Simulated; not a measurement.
# Cd2, PBE: a self-consistent calculation at fixed positions

Program: an electronic-structure code (development build), plane waves with its own PAW datasets. The cell is a crystal's, with a point defect. It was generated, and needn't be a real material.

## Input

Lengths are in Å, energies in eV and positions fractional. Keys for the starting density, mixing and convergence are left out.

```yaml
crystal:
  lattice:
    - [2.456434, 4.259638, 0.034449]
    - [-2.423042, 4.240359, 0.045549]
    - [-0.007764, 0.032303, 3.422941]
  atoms:
    - { symbol: Cd, position: [0.336813, 0.334633, 0.409073] }
    - { symbol: Cd, position: [0.636425, 0.708062, 0.606873] }
kpoints:
  mp_grid: { grid: [4, 4, 5], shift: [0.5, 0.0, 0.5] }
magnetization:
  spin_polarized: false
scf:
  occupations: { method: fermi_dirac, width: 0.0568 }
  lower_state_search: "off"
hamiltonian:
  pseudopotentials: { kind: paw }
  xc: pbe
basis:
  ecutwfc: 420
```

## Result

- Free energy: -16508.3479 eV per cell, -8254.1739 eV per atom (its zero depends on the PAW datasets)
- Energy extrapolated to zero smearing: -16508.3409 eV per cell
- Valence electrons: 40
- k-points at the start of the run: 40
- Spin: not polarised

Electrons near each atom are the smooth valence density's integral over a sphere (radii in Å: Cd 1.40). The spheres may overlap, only waves up to 11 Å⁻¹ are summed, and the values aren't ionic charges.

| Atom | Electrons |
|---|---|
| Cd 1 | 18.65 |
| Cd 2 | 18.65 |

Long-wave Fourier components of the smooth valence density, as its integral over the cell times exp(-iG·r), in electrons:

| h k l | d, Å | Re | Im |
|---|---|---|---|
| 1 1 0 | 4.249 | -16.6 | 0.83 |
| 1 0 0 | 4.246 | -18.9 | -1.59 |
| 0 1 0 | 4.217 | -12.3 | 1.66 |
| 0 0 1 | 3.422 | -23.6 | 1.19 |
| 1 1 1 | 2.690 | 22.7 | -2.28 |
| 0 1 1 | 2.675 | -5.35 | 1.00 |
| 1 0 1 | 2.672 | 0.27 | 0.01 |
| 1 0 -1 | 2.658 | 23.1 | 3.12 |
| 1 1 -1 | 2.641 | -1.84 | 0.00 |
| 0 1 -1 | 2.640 | 20.7 | -1.75 |
| 2 1 0 | 2.458 | 23.0 | 0.78 |
| 1 2 0 | 2.442 | 22.2 | -4.14 |
| 1 -1 0 | 2.440 | 21.7 | 4.82 |
| 2 2 0 | 2.125 | -9.13 | 0.92 |

This state isn't known to be the ground state.
